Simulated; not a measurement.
# LuSi2Os2, PBE: a self-consistent calculation at fixed positions

Program: an electronic-structure code (development build), plane waves with its own PAW datasets. The cell is a known structure type with other elements put in, at an estimated volume. It was generated, and needn't be a real material.

## Input

Lengths are in Å, energies in eV and positions fractional. Keys for the starting density, mixing and convergence are left out.

```yaml
crystal:
  lattice:
    - [0.0, 4.213813, 0.0]
    - [4.213813, 0.0, 0.0]
    - [2.106906, 2.106906, -4.79738]
  atoms:
    - { symbol: Lu, position: [0.0, 0.0, 0.0] }
    - { symbol: Si, position: [0.378, 0.378, 0.244] }
    - { symbol: Si, position: [0.622, 0.622, 0.756] }
    - { symbol: Os, position: [0.75, 0.25, 0.5] }
    - { symbol: Os, position: [0.25, 0.75, 0.5] }
kpoints:
  mp_grid: { grid: [5, 5, 4], shift: [0.5, 0.5, 0.5] }
magnetization:
  spin_polarized: false
scf:
  occupations: { method: gaussian, width: 0.1851 }
  lower_state_search: "off"
hamiltonian:
  pseudopotentials: { kind: paw }
  xc: pbe
basis:
  ecutwfc: 420
```

## Result

- Free energy: -38776.3511 eV per cell, -7755.2702 eV per atom (its zero depends on the PAW datasets)
- Energy extrapolated to zero smearing: -38776.3223 eV per cell
- Valence electrons: 65
- k-points at the start of the run: 30
- Spin: not polarised

Electrons near each atom are the smooth valence density's integral over a sphere (radii in Å: Lu 1.40, Si 1.40, Os 1.40). The spheres may overlap, only waves up to 11 Å⁻¹ are summed, and the values aren't ionic charges.

| Atom | Electrons |
|---|---|
| Lu 1 | 22.80 |
| Si 2 | 4.01 |
| Si 3 | 4.01 |
| Os 4 | 15.02 |
| Os 5 | 15.02 |

Long-wave Fourier components of the smooth valence density, as its integral over the cell times exp(-iG·r), in electrons:

| h k l | d, Å | Re | Im |
|---|---|---|---|
| 0 0 1 | 4.797 | -4.22 | 0.00 |
| 0 1 1 | 3.858 | 16.8 | 0.00 |
| 1 0 1 | 3.858 | 16.8 | 0.00 |
| 0 1 0 | 3.858 | 16.8 | 0.00 |
| 1 0 0 | 3.858 | 16.8 | 0.00 |
| 1 1 1 | 2.980 | 1.13 | 0.00 |
| 1 -1 0 | 2.980 | 1.13 | 0.00 |
| 0 1 2 | 2.548 | 16.2 | 0.00 |
| 0 1 -1 | 2.548 | 16.2 | 0.00 |
| 1 0 2 | 2.548 | 16.2 | 0.00 |
| 1 0 -1 | 2.548 | 16.2 | 0.00 |
| 1 1 0 | 2.531 | 30.2 | 0.00 |
| 1 1 2 | 2.531 | 30.2 | 0.00 |
| 1 -1 1 | 2.531 | 30.2 | 0.00 |

This state isn't known to be the ground state.
